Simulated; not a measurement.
# Pd4La4Sn4, PBE with spin-orbit coupling: a self-consistent calculation at fixed positions

Program: an electronic-structure code (development build), plane waves with its own PAW datasets. The cell is a known structure type with other elements put in, at an estimated volume. It was generated, and needn't be a real material.

## Input

Lengths are in Å, energies in eV and positions fractional. Keys for the starting density, mixing and convergence are left out.

```yaml
crystal:
  lattice:
    - [7.5521, 0.0, 0.0]
    - [0.0, 4.655999, 0.0]
    - [0.0, 0.0, 8.041826]
  atoms:
    - { symbol: Pd, position: [0.7073, 0.25, 0.5897] }
    - { symbol: Pd, position: [0.7927, 0.75, 0.0897] }
    - { symbol: Pd, position: [0.2073, 0.25, 0.9103] }
    - { symbol: Pd, position: [0.2927, 0.75, 0.4103] }
    - { symbol: La, position: [0.4948, 0.25, 0.1921] }
    - { symbol: La, position: [0.0052, 0.75, 0.6921] }
    - { symbol: La, position: [0.9948, 0.25, 0.3079] }
    - { symbol: La, position: [0.5052, 0.75, 0.8079] }
    - { symbol: Sn, position: [0.8219, 0.25, 0.9212] }
    - { symbol: Sn, position: [0.6781, 0.75, 0.4212] }
    - { symbol: Sn, position: [0.3219, 0.25, 0.5788] }
    - { symbol: Sn, position: [0.1781, 0.75, 0.0788] }
kpoints:
  mp_grid: { grid: [3, 4, 3], shift: [0.0, 0.5, 0.0] }
magnetization:
  noncollinear: true
  spin_orbit: true
scf:
  occupations: { method: fermi_dirac }
hamiltonian:
  pseudopotentials: { kind: paw_fr }
  xc: pbe
basis:
  ecutwfc: 420
```

## Result

- Free energy: -77037.5734 eV per cell, -6419.7978 eV per atom (its zero depends on the PAW datasets)
- Energy extrapolated to zero smearing: -77037.4335 eV per cell
- Valence electrons: 172
- k-points at the start of the run: 8
- Spin: spinor wavefunctions, with every site's spin moment under 0.01 μB

Electrons near each atom are the smooth valence density's integral over a sphere (radii in Å: Pd 1.40, La 1.40, Sn 1.40). The spheres may overlap, only waves up to 11 Å⁻¹ are summed, and the values aren't ionic charges.

| Atom | Electrons |
|---|---|
| Pd 1 | 17.35 |
| Pd 2 | 17.35 |
| Pd 3 | 17.35 |
| Pd 4 | 17.35 |
| La 5 | 8.22 |
| La 6 | 8.22 |
| La 7 | 8.22 |
| La 8 | 8.22 |
| Sn 9 | 12.42 |
| Sn 10 | 12.42 |
| Sn 11 | 12.42 |
| Sn 12 | 12.42 |

Long-wave Fourier components of the smooth valence density, as its integral over the cell times exp(-iG·r), in electrons:

| h k l | d, Å | Re | Im |
|---|---|---|---|
| 1 0 1 | 5.505 | 20.9 | 0.00 |
| 1 0 -1 | 5.505 | 20.9 | 0.00 |
| 0 1 1 | 4.029 | 26.9 | 0.00 |
| 0 1 -1 | 4.029 | -26.9 | 0.00 |
| 0 0 2 | 4.021 | 28.3 | 0.00 |
| 2 0 0 | 3.776 | -48.7 | 0.00 |
| 1 1 1 | 3.555 | -13.5 | 0.00 |
| 1 1 -1 | 3.555 | -13.5 | 0.00 |
| 1 -1 1 | 3.555 | 13.5 | 0.00 |
| 1 -1 -1 | 3.555 | 13.5 | 0.00 |
| 1 0 2 | 3.549 | 17.2 | 0.00 |
| 1 0 -2 | 3.549 | -17.2 | 0.00 |
| 2 0 1 | 3.418 | 1.56 | 0.00 |
| 2 0 -1 | 3.418 | -1.56 | 0.00 |

This state isn't known to be the ground state.
